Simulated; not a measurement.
# Ce2Pt6, PBE: a self-consistent calculation at fixed positions

Program: an electronic-structure code (development build), plane waves with its own PAW datasets. The cell is strained, with displaced atoms. It was generated, and needn't be a real material.

## Input

Lengths are in Å, energies in eV and positions fractional. Keys for the starting density, mixing and convergence are left out.

```yaml
crystal:
  lattice:
    - [8.322708, 0.034294, 0.129354]
    - [0.017147, 4.223022, 0.006489]
    - [0.064677, 0.006489, 4.108078]
  atoms:
    - { symbol: Ce, position: [0.002599, 0.006281, 0.001137] }
    - { symbol: Ce, position: [0.493684, 0.002531, 0.005929] }
    - { symbol: Pt, position: [0.994929, 0.480989, 0.499295] }
    - { symbol: Pt, position: [0.499464, 0.497627, 0.51398] }
    - { symbol: Pt, position: [0.255379, 0.983507, 0.475511] }
    - { symbol: Pt, position: [0.763209, 0.011303, 0.499504] }
    - { symbol: Pt, position: [0.244906, 0.489405, 0.998272] }
    - { symbol: Pt, position: [0.755759, 0.513011, 0.014009] }
kpoints:
  mp_grid: { grid: [2, 4, 5], shift: [0.5, 0.0, 0.5] }
magnetization:
  spin_polarized: false
scf:
  occupations: { method: fermi_dirac }
  lower_state_search: "off"
hamiltonian:
  pseudopotentials: { kind: paw }
  xc: pbe
basis:
  ecutwfc: 420
```

## Result

- Free energy: -88296.7377 eV per cell, -11037.0922 eV per atom (its zero depends on the PAW datasets)
- Energy extrapolated to zero smearing: -88296.6351 eV per cell
- Valence electrons: 132
- k-points at the start of the run: 20
- Spin: not polarised

Electrons near each atom are the smooth valence density's integral over a sphere (radii in Å: Ce 1.40, Pt 1.40). The spheres may overlap, only waves up to 11 Å⁻¹ are summed, and the values aren't ionic charges.

| Atom | Electrons |
|---|---|
| Ce 1 | 9.58 |
| Ce 2 | 9.53 |
| Pt 3 | 17.02 |
| Pt 4 | 16.96 |
| Pt 5 | 17.01 |
| Pt 6 | 16.99 |
| Pt 7 | 17.00 |
| Pt 8 | 16.97 |

Long-wave Fourier components of the smooth valence density, as its integral over the cell times exp(-iG·r), in electrons:

| h k l | d, Å | Re | Im |
|---|---|---|---|
| 1 0 0 | 8.319 | 1.97 | -0.15 |
| 0 1 0 | 4.223 | -13.3 | -1.61 |
| 2 0 0 | 4.160 | -13.0 | 4.62 |
| 0 0 1 | 4.107 | -13.1 | -2.36 |
| 1 1 0 | 3.778 | 0.23 | -2.33 |
| 1 -1 0 | 3.753 | -0.49 | 0.92 |
| 1 0 1 | 3.729 | -0.45 | -1.86 |
| 1 0 -1 | 3.638 | 0.89 | 0.10 |
| 2 1 0 | 2.975 | -12.3 | -0.32 |
| 2 0 1 | 2.969 | -12.5 | 0.26 |
| 2 -1 0 | 2.951 | -12.4 | 4.11 |
| 0 1 1 | 2.948 | -12.1 | -0.95 |
| 0 1 -1 | 2.940 | -12.6 | 2.97 |
| 2 0 -1 | 2.878 | -12.8 | -5.99 |

This state isn't known to be the ground state.
